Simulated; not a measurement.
# N4Si4C4, r2SCAN: a self-consistent calculation at fixed positions

Program: an electronic-structure code (development build), plane waves with its own PAW datasets. The cell is strained, with displaced atoms. It was generated, and needn't be a real material.

## Input

Lengths are in Å, energies in eV and positions fractional. Keys for the starting density, mixing and convergence are left out.

```yaml
crystal:
  lattice:
    - [-2.260122, 2.176022, 4.427783]
    - [2.250398, -2.19372, 4.43177]
    - [2.207188, 2.1368, -0.006855]
  atoms:
    - { symbol: "N", position: [0.131208, 0.155386, 0.469853] }
    - { symbol: "N", position: [0.10171, 0.643629, 0.990682] }
    - { symbol: "N", position: [0.597948, 0.163895, 0.071781] }
    - { symbol: "N", position: [0.59774, 0.581656, 0.565159] }
    - { symbol: Si, position: [0.984704, 0.987153, 0.964579] }
    - { symbol: Si, position: [0.025986, 0.485414, 0.525025] }
    - { symbol: Si, position: [0.482955, 0.967452, 0.494374] }
    - { symbol: Si, position: [0.510533, 0.540282, 0.053831] }
    - { symbol: C, position: [0.379911, 0.376231, 0.514352] }
    - { symbol: C, position: [0.366501, 0.887031, 0.026152] }
    - { symbol: C, position: [0.853358, 0.348846, 0.98093] }
    - { symbol: C, position: [0.847835, 0.907413, 0.497894] }
kpoints:
  mp_grid: { grid: [4, 4, 6], shift: [0.0, 0.0, 0.0] }
magnetization:
  spin_polarized: false
scf:
  occupations: { method: fermi_dirac }
  lower_state_search: "off"
hamiltonian:
  pseudopotentials: { kind: paw }
  xc: r2scan
basis:
  ecutwfc: 500
```

## Result

- Free energy: -5078.0063 eV per cell, -423.1672 eV per atom (its zero depends on the PAW datasets)
- Energy extrapolated to zero smearing: -5077.9457 eV per cell
- Valence electrons: 52
- k-points at the start of the run: 52
- Spin: not polarised

Electrons near each atom are the smooth valence density's integral over a sphere (radii in Å: N 1.02, Si 1.40, C 1.06). The spheres may overlap, only waves up to 11 Å⁻¹ are summed, and the values aren't ionic charges.

| Atom | Electrons |
|---|---|
| N 1 | 5.18 |
| N 2 | 5.21 |
| N 3 | 4.95 |
| N 4 | 5.45 |
| Si 5 | 5.93 |
| Si 6 | 5.72 |
| Si 7 | 5.89 |
| Si 8 | 6.97 |
| C 9 | 4.04 |
| C 10 | 4.54 |
| C 11 | 4.14 |
| C 12 | 4.25 |

Long-wave Fourier components of the smooth valence density, as its integral over the cell times exp(-iG·r), in electrons:

| h k l | d, Å | Re | Im |
|---|---|---|---|
| 0 1 0 | 5.125 | -0.64 | -1.54 |
| 1 0 0 | 5.118 | -1.37 | -0.46 |
| 1 1 0 | 4.430 | 2.07 | -0.31 |
| 1 -1 0 | 3.138 | 0.23 | -0.69 |
| 0 0 1 | 3.071 | 0.00 | -0.43 |
| 1 2 0 | 2.674 | -2.50 | 0.91 |
| 2 1 0 | 2.671 | -2.19 | 3.46 |
| 1 0 -1 | 2.667 | 1.19 | -0.32 |
| 0 1 1 | 2.662 | -1.26 | -1.03 |
| 0 1 -1 | 2.607 | 1.94 | 3.69 |
| 1 0 1 | 2.600 | 0.04 | 0.93 |
| 0 2 0 | 2.562 | 1.38 | -2.69 |
| 2 0 0 | 2.559 | 3.69 | -3.44 |
| 1 1 -1 | 2.529 | 1.09 | 2.48 |

This state isn't known to be the ground state.
